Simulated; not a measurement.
# Pd4Sb4Se4, a composed functional: a self-consistent calculation at fixed positions

Program: an electronic-structure code (development build), plane waves with its own PAW datasets. The cell is a known structure type with other elements put in, then strained and with its atoms displaced. It was generated, and needn't be a real material.

## Input

Lengths are in Å, energies in eV and positions fractional. Keys for the starting density, mixing and convergence are left out.

```yaml
crystal:
  lattice:
    - [6.397753, -0.009704, -0.09632]
    - [-0.009704, 6.3015, -0.14576]
    - [-0.09632, -0.14576, 6.132459]
  atoms:
    - { symbol: Pd, position: [0.073559, 0.000668, 0.029702] }
    - { symbol: Pd, position: [0.572825, 0.055883, 0.466539] }
    - { symbol: Pd, position: [0.527272, 0.507167, 0.997062] }
    - { symbol: Pd, position: [0.008524, 0.503025, 0.483076] }
    - { symbol: Sb, position: [0.599749, 0.639095, 0.612743] }
    - { symbol: Sb, position: [0.912248, 0.376071, 0.124023] }
    - { symbol: Sb, position: [0.128513, 0.936589, 0.394571] }
    - { symbol: Sb, position: [0.378112, 0.103754, 0.913458] }
    - { symbol: Se, position: [0.381006, 0.35033, 0.34737] }
    - { symbol: Se, position: [0.18692, 0.636341, 0.88682] }
    - { symbol: Se, position: [0.872999, 0.134409, 0.615539] }
    - { symbol: Se, position: [0.635775, 0.878346, 0.172969] }
kpoints:
  mp_grid: { grid: [3, 3, 3], shift: [0.5, 0.5, 0.5] }
magnetization:
  spin_polarized: false
scf:
  occupations: { method: fermi_dirac }
  lower_state_search: "off"
hamiltonian:
  pseudopotentials: { kind: paw }
  xc:
    exchange: { pbe: { weight: 1.0, kappa: 0.909, mu: 0.2637 } }
    correlation: pbesol
basis:
  ecutwfc: 420
```

## Result

- Free energy: -76200.9621 eV per cell, -6350.0802 eV per atom (its zero depends on the PAW datasets)
- Energy extrapolated to zero smearing: -76200.8805 eV per cell
- Valence electrons: 196
- k-points at the start of the run: 14
- Spin: not polarised

Electrons near each atom are the smooth valence density's integral over a sphere (radii in Å: Pd 1.40, Sb 1.40, Se 1.40). The spheres may overlap, only waves up to 11 Å⁻¹ are summed, and the values aren't ionic charges.

| Atom | Electrons |
|---|---|
| Pd 1 | 17.91 |
| Pd 2 | 18.04 |
| Pd 3 | 17.52 |
| Pd 4 | 17.41 |
| Sb 5 | 13.05 |
| Sb 6 | 13.19 |
| Sb 7 | 13.32 |
| Sb 8 | 13.37 |
| Se 9 | 15.18 |
| Se 10 | 15.10 |
| Se 11 | 15.46 |
| Se 12 | 15.41 |

Long-wave Fourier components of the smooth valence density, as its integral over the cell times exp(-iG·r), in electrons:

| h k l | d, Å | Re | Im |
|---|---|---|---|
| 1 0 0 | 6.395 | -4.06 | -4.05 |
| 0 1 0 | 6.296 | 5.71 | -8.12 |
| 0 0 1 | 6.125 | -1.01 | -15.2 |
| 0 1 -1 | 4.497 | 2.57 | 15.8 |
| 1 -1 0 | 4.496 | 0.79 | 5.04 |
| 1 0 -1 | 4.494 | -6.12 | -18.6 |
| 1 1 0 | 4.478 | 4.21 | -0.96 |
| 1 0 1 | 4.357 | -2.13 | -15.3 |
| 0 1 1 | 4.291 | -10.5 | 1.78 |
| 1 1 -1 | 3.713 | 16.0 | -30.2 |
| 1 -1 1 | 3.645 | 14.6 | -15.6 |
| 1 -1 -1 | 3.604 | 20.5 | -4.02 |
| 1 1 1 | 3.524 | 21.2 | 2.06 |
| 2 0 0 | 3.198 | 36.6 | -22.1 |

This state isn't known to be the ground state.
